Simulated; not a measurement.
# Si2Os2Ho, r2SCAN: a self-consistent calculation at fixed positions

Program: an electronic-structure code (development build), plane waves with its own PAW datasets. The cell is strained, with displaced atoms. It was generated, and needn't be a real material.

## Input

Lengths are in Å, energies in eV and positions fractional. Keys for the starting density, mixing and convergence are left out.

```yaml
crystal:
  lattice:
    - [0.054096, 4.187706, -0.048666]
    - [4.002335, 0.054096, 0.111261]
    - [1.897835, 2.17793, -4.858375]
  atoms:
    - { symbol: Si, position: [0.397096, 0.378471, 0.227311] }
    - { symbol: Si, position: [0.624255, 0.62118, 0.753051] }
    - { symbol: Os, position: [0.740283, 0.241427, 0.512254] }
    - { symbol: Os, position: [0.255731, 0.754699, 0.509049] }
    - { symbol: Ho, position: [0.005044, 0.019419, 0.994798] }
kpoints:
  mp_grid: { grid: [5, 5, 4], shift: [0.5, 0.0, 0.0] }
magnetization:
  spin_polarized: false
scf:
  occupations: { method: fermi_dirac }
  lower_state_search: standard
hamiltonian:
  pseudopotentials: { kind: paw }
  xc: r2scan
basis:
  ecutwfc: 500
```

## Result

- Free energy: -35404.5183 eV per cell, -7080.9037 eV per atom (its zero depends on the PAW datasets)
- Energy extrapolated to zero smearing: -35404.3103 eV per cell
- Valence electrons: 61
- k-points at the start of the run: 51
- Spin: not polarised

Electrons near each atom are the smooth valence density's integral over a sphere (radii in Å: Si 1.40, Os 1.40, Ho 1.40). The spheres may overlap, only waves up to 11 Å⁻¹ are summed, and the values aren't ionic charges.

| Atom | Electrons |
|---|---|
| Si 1 | 3.98 |
| Si 2 | 4.35 |
| Os 3 | 15.17 |
| Os 4 | 15.14 |
| Ho 5 | 18.94 |

Long-wave Fourier components of the smooth valence density, as its integral over the cell times exp(-iG·r), in electrons:

| h k l | d, Å | Re | Im |
|---|---|---|---|
| 0 0 1 | 4.883 | -7.94 | 2.34 |
| 1 0 1 | 3.882 | 13.9 | -0.02 |
| 1 0 0 | 3.814 | 11.7 | -0.31 |
| 0 1 0 | 3.772 | 13.7 | -1.89 |
| 0 1 1 | 3.630 | 12.0 | -1.50 |
| 1 1 1 | 2.931 | -2.47 | -0.86 |
| 1 -1 0 | 2.852 | -2.43 | 1.03 |
| 1 0 2 | 2.601 | 12.6 | 0.51 |
| 0 1 -1 | 2.595 | 12.0 | -1.98 |
| 1 0 -1 | 2.540 | 13.5 | -0.78 |
| 1 1 0 | 2.539 | 26.8 | -1.47 |
| 1 -1 1 | 2.525 | 26.6 | 0.48 |
| 1 1 2 | 2.488 | 26.1 | -2.61 |
| 0 1 2 | 2.459 | 12.4 | -0.62 |

This state isn't known to be the ground state.
